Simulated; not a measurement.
# P2PbCl6, a composed functional: a self-consistent calculation at fixed positions

Program: an electronic-structure code (development build), plane waves with its own PAW datasets. The cell is a known structure type with other elements put in, at an estimated volume. It was generated, and needn't be a real material.

## Input

Lengths are in Å, energies in eV and positions fractional. Keys for the starting density, mixing and convergence are left out.

```yaml
crystal:
  lattice:
    - [0.0, 4.907452, 4.907452]
    - [4.907452, 0.0, 4.907452]
    - [4.907452, 4.907452, 0.0]
  atoms:
    - { symbol: P, position: [0.25, 0.25, 0.25] }
    - { symbol: P, position: [0.75, 0.75, 0.75] }
    - { symbol: Pb, position: [0.0, 0.0, 0.0] }
    - { symbol: Cl, position: [0.7669, 0.2331, 0.2331] }
    - { symbol: Cl, position: [0.2331, 0.7669, 0.2331] }
    - { symbol: Cl, position: [0.2331, 0.7669, 0.7669] }
    - { symbol: Cl, position: [0.7669, 0.2331, 0.7669] }
    - { symbol: Cl, position: [0.2331, 0.2331, 0.7669] }
    - { symbol: Cl, position: [0.7669, 0.7669, 0.2331] }
kpoints:
  mp_grid: { grid: [2, 2, 2], shift: [0, 0, 0] }
magnetization:
  spin_polarized: false
scf:
  occupations: { method: fermi_dirac }
hamiltonian:
  pseudopotentials: { kind: paw }
  xc:
    exchange: pbe
    correlation: pbe
    exx: { coeff: 0.46, omega: 0.133 }
basis:
  ecutwfc: 420
```

## Result

The hybrid ran on the mesh above. Its free energy and density were then corrected to a 3×3×3 mesh, by adding the change that a PBE run showed between the two meshes.

- Free energy: -19900.8087 eV per cell, -2211.2010 eV per atom (its zero depends on the PAW datasets)
- Valence electrons: 66
- k-points at the start of the run: 3
- Spin: not polarised

Electrons near each atom are the smooth valence density's integral over a sphere (radii in Å: P 1.39, Pb 1.40, Cl 1.28). The spheres may overlap, only waves up to 11 Å⁻¹ are summed, and the values aren't ionic charges.

| Atom | Electrons |
|---|---|
| P 1 | 3.40 |
| P 2 | 3.40 |
| Pb 3 | 12.68 |
| Cl 4 | 6.30 |
| Cl 5 | 6.30 |
| Cl 6 | 6.30 |
| Cl 7 | 6.30 |
| Cl 8 | 6.30 |
| Cl 9 | 6.30 |

Long-wave Fourier components of the smooth valence density, as its integral over the cell times exp(-iG·r), in electrons:

| h k l | d, Å | Re | Im |
|---|---|---|---|
| 0 0 1 | 5.667 | 14.9 | 0.00 |
| 0 1 0 | 5.667 | 14.9 | 0.00 |
| 1 0 0 | 5.667 | 14.9 | 0.00 |
| 1 1 1 | 5.667 | 14.9 | 0.00 |
| 0 1 1 | 4.907 | 15.5 | 0.00 |
| 1 0 1 | 4.907 | 15.5 | 0.00 |
| 1 1 0 | 4.907 | 15.5 | 0.00 |
| 0 1 -1 | 3.470 | 4.32 | 0.00 |
| 1 0 -1 | 3.470 | 4.32 | 0.00 |
| 1 1 2 | 3.470 | 4.32 | 0.00 |
| 1 2 1 | 3.470 | 4.32 | 0.00 |
| 1 -1 0 | 3.470 | 4.32 | 0.00 |
| 2 1 1 | 3.470 | 4.32 | 0.00 |
| 0 1 2 | 2.959 | 6.60 | 0.00 |

This state isn't known to be the ground state.
